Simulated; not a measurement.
# PrP, a composed functional +U: a self-consistent calculation at fixed positions

Program: an electronic-structure code (development build), plane waves with its own PAW datasets. The cell is a known structure type with other elements put in, at an estimated volume. It was generated, and needn't be a real material.

## Input

Lengths are in Å, energies in eV and positions fractional. Keys for the starting density, mixing and convergence are left out.

```yaml
crystal:
  lattice:
    - [0.0, 2.912056, 2.912056]
    - [2.912056, 0.0, 2.912056]
    - [2.912056, 2.912056, 0.0]
  atoms:
    - { symbol: Pr, position: [0.0, 0.0, 0.0] }
    - { symbol: P, position: [0.5, 0.5, 0.5] }
kpoints:
  mp_grid: { grid: [5, 5, 5], shift: [0.0, 0.0, 0.0] }
magnetization:
  spin_polarized: false
scf:
  occupations: { method: fermi_dirac }
hamiltonian:
  pseudopotentials: { kind: paw }
  xc:
    exchange: { pbe: { weight: 1.0, kappa: 1.128, mu: 0.1288 } }
    correlation: lyp
  hubbard:
    projectors: all-electron-ortho-atomic
    sites: [{ species: Pr, l: f, u: 6.84, j: 0.49 }]
basis:
  ecutwfc: 420
```

## Result

- Free energy: -7572.6839 eV per cell, -3786.3420 eV per atom (its zero depends on the PAW datasets)
- Energy extrapolated to zero smearing: -7572.6760 eV per cell
- Valence electrons: 18
- k-points at the start of the run: 63 (the crystal's symmetry wasn't imposed)
- Spin: not polarised

Electrons near each atom are the smooth valence density's integral over a sphere (radii in Å: Pr 1.40, P 1.39). The spheres may overlap, only waves up to 11 Å⁻¹ are summed, and the values aren't ionic charges.

| Atom | Electrons |
|---|---|
| Pr 1 | 10.39 |
| P 2 | 4.61 |

Eigenvalues of the Hubbard occupation matrices (for one spin):

- Pr 1 4f: 0.00 0.01 0.01 0.01 0.01 0.01 0.98

Long-wave Fourier components of the smooth valence density, as its integral over the cell times exp(-iG·r), in electrons:

| h k l | d, Å | Re | Im |
|---|---|---|---|
| 0 1 0 | 3.363 | 4.12 | 0.00 |
| 1 0 0 | 3.363 | 4.12 | 0.00 |
| 0 0 1 | 3.363 | 4.12 | 0.00 |
| 1 1 1 | 3.363 | 4.12 | 0.00 |
| 0 1 1 | 2.912 | 7.05 | 0.00 |
| 1 0 1 | 2.912 | 7.05 | 0.00 |
| 1 1 0 | 2.912 | 7.05 | 0.00 |
| 1 -1 0 | 2.059 | 2.99 | 0.00 |
| 0 1 -1 | 2.059 | 2.95 | 0.00 |
| 1 0 -1 | 2.059 | 2.95 | 0.00 |
| 1 2 1 | 2.059 | 2.99 | 0.00 |
| 2 1 1 | 2.059 | 2.99 | 0.00 |
| 1 1 2 | 2.059 | 2.95 | 0.00 |
| 0 1 2 | 1.756 | 1.55 | 0.00 |

This state isn't known to be the ground state.
